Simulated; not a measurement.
# Rb4Ag4H8, a composed functional: a self-consistent calculation at fixed positions

Program: an electronic-structure code (development build), plane waves with its own PAW datasets. The cell is a known structure type with other elements put in, at an estimated volume. It was generated, and needn't be a real material.

## Input

Lengths are in Å, energies in eV and positions fractional. Keys for the starting density, mixing and convergence are left out.

```yaml
crystal:
  lattice:
    - [7.622158, 0.0, 0.0]
    - [0.0, 4.585198, 0.0]
    - [0.0, 0.0, 9.762489]
  atoms:
    - { symbol: Rb, position: [0.3828, 0.25, 0.1734] }
    - { symbol: Rb, position: [0.1172, 0.75, 0.6734] }
    - { symbol: Rb, position: [0.8828, 0.25, 0.3266] }
    - { symbol: Rb, position: [0.6172, 0.75, 0.8266] }
    - { symbol: Ag, position: [0.4365, 0.25, 0.5351] }
    - { symbol: Ag, position: [0.0635, 0.75, 0.0351] }
    - { symbol: Ag, position: [0.9365, 0.25, 0.9649] }
    - { symbol: Ag, position: [0.5635, 0.75, 0.4649] }
    - { symbol: H, position: [0.2229, 0.25, 0.4822] }
    - { symbol: H, position: [0.2771, 0.75, 0.9822] }
    - { symbol: H, position: [0.7229, 0.25, 0.0178] }
    - { symbol: H, position: [0.7771, 0.75, 0.5178] }
    - { symbol: H, position: [0.1044, 0.75, 0.2056] }
    - { symbol: H, position: [0.3956, 0.25, 0.7056] }
    - { symbol: H, position: [0.6044, 0.75, 0.2944] }
    - { symbol: H, position: [0.8956, 0.25, 0.7944] }
kpoints:
  mp_grid: { grid: [3, 4, 2], shift: [0.5, 0.0, 0.5] }
magnetization:
  spin_polarized: false
scf:
  occupations: { method: fermi_dirac, width: 0.0199 }
  lower_state_search: "off"
hamiltonian:
  pseudopotentials: { kind: paw }
  xc:
    exchange: { pbe: { weight: 1.0, kappa: 1.1, mu: 0.2447 } }
    correlation: pbe
basis:
  ecutwfc: 420
```

## Result

- Free energy: -43728.8129 eV per cell, -2733.0508 eV per atom (its zero depends on the PAW datasets)
- Energy extrapolated to zero smearing: -43728.8128 eV per cell
- Valence electrons: 120
- k-points at the start of the run: 6
- Spin: not polarised

Electrons near each atom are the smooth valence density's integral over a sphere (radii in Å: Rb 1.40, Ag 1.40, H 0.66). The spheres may overlap, only waves up to 11 Å⁻¹ are summed, and the values aren't ionic charges.

| Atom | Electrons |
|---|---|
| Rb 1 | 7.46 |
| Rb 2 | 7.46 |
| Rb 3 | 7.46 |
| Rb 4 | 7.46 |
| Ag 5 | 18.29 |
| Ag 6 | 18.29 |
| Ag 7 | 18.29 |
| Ag 8 | 18.29 |
| H 9 | 0.65 |
| H 10 | 0.65 |
| H 11 | 0.65 |
| H 12 | 0.65 |
| H 13 | 0.66 |
| H 14 | 0.66 |
| H 15 | 0.66 |
| H 16 | 0.66 |

Long-wave Fourier components of the smooth valence density, as its integral over the cell times exp(-iG·r), in electrons:

| h k l | d, Å | Re | Im |
|---|---|---|---|
| 1 0 1 | 6.008 | 51.4 | 0.00 |
| 1 0 -1 | 6.008 | 51.4 | 0.00 |
| 0 0 2 | 4.881 | 43.7 | 0.00 |
| 0 1 1 | 4.150 | -3.88 | 0.00 |
| 0 1 -1 | 4.150 | 3.88 | 0.00 |
| 1 0 2 | 4.111 | -22.7 | 0.00 |
| 1 0 -2 | 4.111 | 22.7 | 0.00 |
| 2 0 0 | 3.811 | 40.2 | 0.00 |
| 1 1 1 | 3.645 | 19.2 | 0.00 |
| 1 1 -1 | 3.645 | 19.2 | 0.00 |
| 1 -1 1 | 3.645 | -19.2 | 0.00 |
| 1 -1 -1 | 3.645 | -19.2 | 0.00 |
| 2 0 1 | 3.550 | 5.76 | 0.00 |
| 2 0 -1 | 3.550 | -5.76 | 0.00 |

This state isn't known to be the ground state.
